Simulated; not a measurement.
# Ni8B6, PBEsol: a self-consistent calculation at fixed positions

Program: an electronic-structure code (development build), plane waves with its own PAW datasets. The system is an isolated atom, molecule or cluster in a periodic box.

## Input

Lengths are in Å, energies in eV and positions fractional. Keys for the starting density, mixing and convergence are left out.

```yaml
crystal:
  lattice:
    - [18.428159, 0.0, 0.0]
    - [0.0, 18.428159, 0.0]
    - [0.0, 0.0, 18.428159]
  atoms:
    - { symbol: Ni, position: [0.5, 0.5, 0.5] }
    - { symbol: B, position: [0.43159041, 0.575627916, 0.528737088] }
    - { symbol: B, position: [0.43159041, 0.424372084, 0.528737088] }
    - { symbol: B, position: [0.589773939, 0.5, 0.560344854] }
    - { symbol: Ni, position: [0.5, 0.348744167, 0.5] }
    - { symbol: Ni, position: [0.5, 0.651255833, 0.5] }
    - { symbol: Ni, position: [0.364986426, 0.5, 0.483369119] }
    - { symbol: B, position: [0.43159041, 0.726883749, 0.528737088] }
    - { symbol: Ni, position: [0.518637457, 0.575627916, 0.607475063] }
    - { symbol: Ni, position: [0.407642543, 0.5, 0.61011626] }
    - { symbol: Ni, position: [0.613673902, 0.424372084, 0.483369119] }
    - { symbol: B, position: [0.589773939, 0.348744167, 0.560344854] }
    - { symbol: B, position: [0.589773939, 0.651255833, 0.560344854] }
    - { symbol: Ni, position: [0.518637457, 0.424372084, 0.607475063] }
kpoints:
  mp_grid: { grid: [1, 1, 1], shift: [0.0, 0.0, 0.0] }
magnetization:
  spin_polarized: false
scf:
  occupations: { method: fermi_dirac }
  lower_state_search: "off"
hamiltonian:
  pseudopotentials: { kind: paw }
  xc: pbesol
basis:
  ecutwfc: 420
```

## Result

- Free energy: -47329.9631 eV per cell, -3380.7116 eV per atom (its zero depends on the PAW datasets)
- Energy extrapolated to zero smearing: -47329.7356 eV per cell
- Valence electrons: 162
- k-points at the start of the run: 1
- Spin: not polarised

Electrons near each atom are the smooth valence density's integral over a sphere (radii in Å: Ni 1.38, B 1.15). The spheres may overlap, only waves up to 11 Å⁻¹ are summed, and the values aren't ionic charges.

| Atom | Electrons |
|---|---|
| Ni 1 | 18.15 |
| B 2 | 2.87 |
| B 3 | 2.87 |
| B 4 | 2.60 |
| Ni 5 | 17.63 |
| Ni 6 | 17.89 |
| Ni 7 | 17.51 |
| B 8 | 2.12 |
| Ni 9 | 17.70 |
| Ni 10 | 17.58 |
| Ni 11 | 17.50 |
| B 12 | 2.46 |
| B 13 | 2.26 |
| Ni 14 | 17.70 |

Long-wave Fourier components of the smooth valence density, as its integral over the cell times exp(-iG·r), in electrons:

| h k l | d, Å | Re | Im |
|---|---|---|---|
| 0 0 1 | 18.428 | -147 | 34.9 |
| 0 1 0 | 18.428 | -134 | -5.22 |
| 1 0 0 | 18.428 | -145 | -6.16 |
| 0 1 1 | 13.031 | 119 | -25.6 |
| 0 1 -1 | 13.031 | 122 | 36.0 |
| 1 0 1 | 13.031 | 134 | -27.8 |
| 1 0 -1 | 13.031 | 129 | 38.0 |
| 1 1 0 | 13.031 | 125 | 11.4 |
| 1 -1 0 | 13.031 | 112 | 4.34 |
| 1 1 1 | 10.639 | -114 | 18.6 |
| 1 1 -1 | 10.639 | -111 | -38.9 |
| 1 -1 1 | 10.639 | -104 | 26.3 |
| 1 -1 -1 | 10.639 | -96.1 | -32.5 |
| 0 0 2 | 9.214 | 111 | -52.6 |

This state isn't known to be the ground state.
